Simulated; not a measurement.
# Br2S2H2, PBE: a self-consistent calculation at fixed positions

Program: an electronic-structure code (development build), plane waves with its own PAW datasets. The cell is a known structure type with other elements put in, at an estimated volume. It was generated, and needn't be a real material.

## Input

Lengths are in Å, energies in eV and positions fractional. Keys for the starting density, mixing and convergence are left out.

```yaml
crystal:
  lattice:
    - [3.797702, 0.0, 0.0]
    - [0.0, 3.797702, 0.0]
    - [0.0, 0.0, 7.608881]
  atoms:
    - { symbol: Br, position: [0.5, 0.0, 0.655] }
    - { symbol: Br, position: [0.0, 0.5, 0.345] }
    - { symbol: S, position: [0.0, 0.0, 0.0] }
    - { symbol: S, position: [0.5, 0.5, 0.0] }
    - { symbol: H, position: [0.5, 0.0, 0.1464] }
    - { symbol: H, position: [0.0, 0.5, 0.8536] }
kpoints:
  mp_grid: { grid: [5, 5, 3], shift: [0.0, 0.0, 0.5] }
magnetization:
  spin_polarized: false
scf:
  occupations: { method: fermi_dirac }
  lower_state_search: "off"
hamiltonian:
  pseudopotentials: { kind: paw }
  xc: pbe
basis:
  ecutwfc: 420
```

## Result

- Free energy: -7396.1449 eV per cell, -1232.6908 eV per atom (its zero depends on the PAW datasets)
- Energy extrapolated to zero smearing: -7396.0357 eV per cell
- Valence electrons: 28
- k-points at the start of the run: 12
- Spin: not polarised

Electrons near each atom are the smooth valence density's integral over a sphere (radii in Å: Br 1.40, S 1.32, H 0.66). The spheres may overlap, only waves up to 11 Å⁻¹ are summed, and the values aren't ionic charges.

| Atom | Electrons |
|---|---|
| Br 1 | 5.82 |
| Br 2 | 5.82 |
| S 3 | 4.94 |
| S 4 | 4.94 |
| H 5 | 0.43 |
| H 6 | 0.43 |

Long-wave Fourier components of the smooth valence density, as its integral over the cell times exp(-iG·r), in electrons:

| h k l | d, Å | Re | Im |
|---|---|---|---|
| 0 0 1 | 7.609 | 4.54 | 0.00 |
| 0 0 2 | 3.804 | 3.51 | 0.00 |
| 0 1 1 | 3.398 | 0.00 | 4.77 |
| 0 1 -1 | 3.398 | 0.00 | -4.77 |
| 1 0 1 | 3.398 | 0.00 | -4.77 |
| 1 0 -1 | 3.398 | 0.00 | 4.77 |
| 0 1 2 | 2.688 | 0.00 | -5.06 |
| 0 1 -2 | 2.688 | 0.00 | 5.06 |
| 1 0 2 | 2.688 | 0.00 | 5.06 |
| 1 0 -2 | 2.688 | 0.00 | -5.06 |
| 1 1 0 | 2.685 | -1.24 | 0.00 |
| 1 -1 0 | 2.685 | -1.24 | 0.00 |
| 0 0 3 | 2.536 | 6.40 | 0.00 |
| 1 1 1 | 2.532 | 5.05 | 0.00 |

This state isn't known to be the ground state.
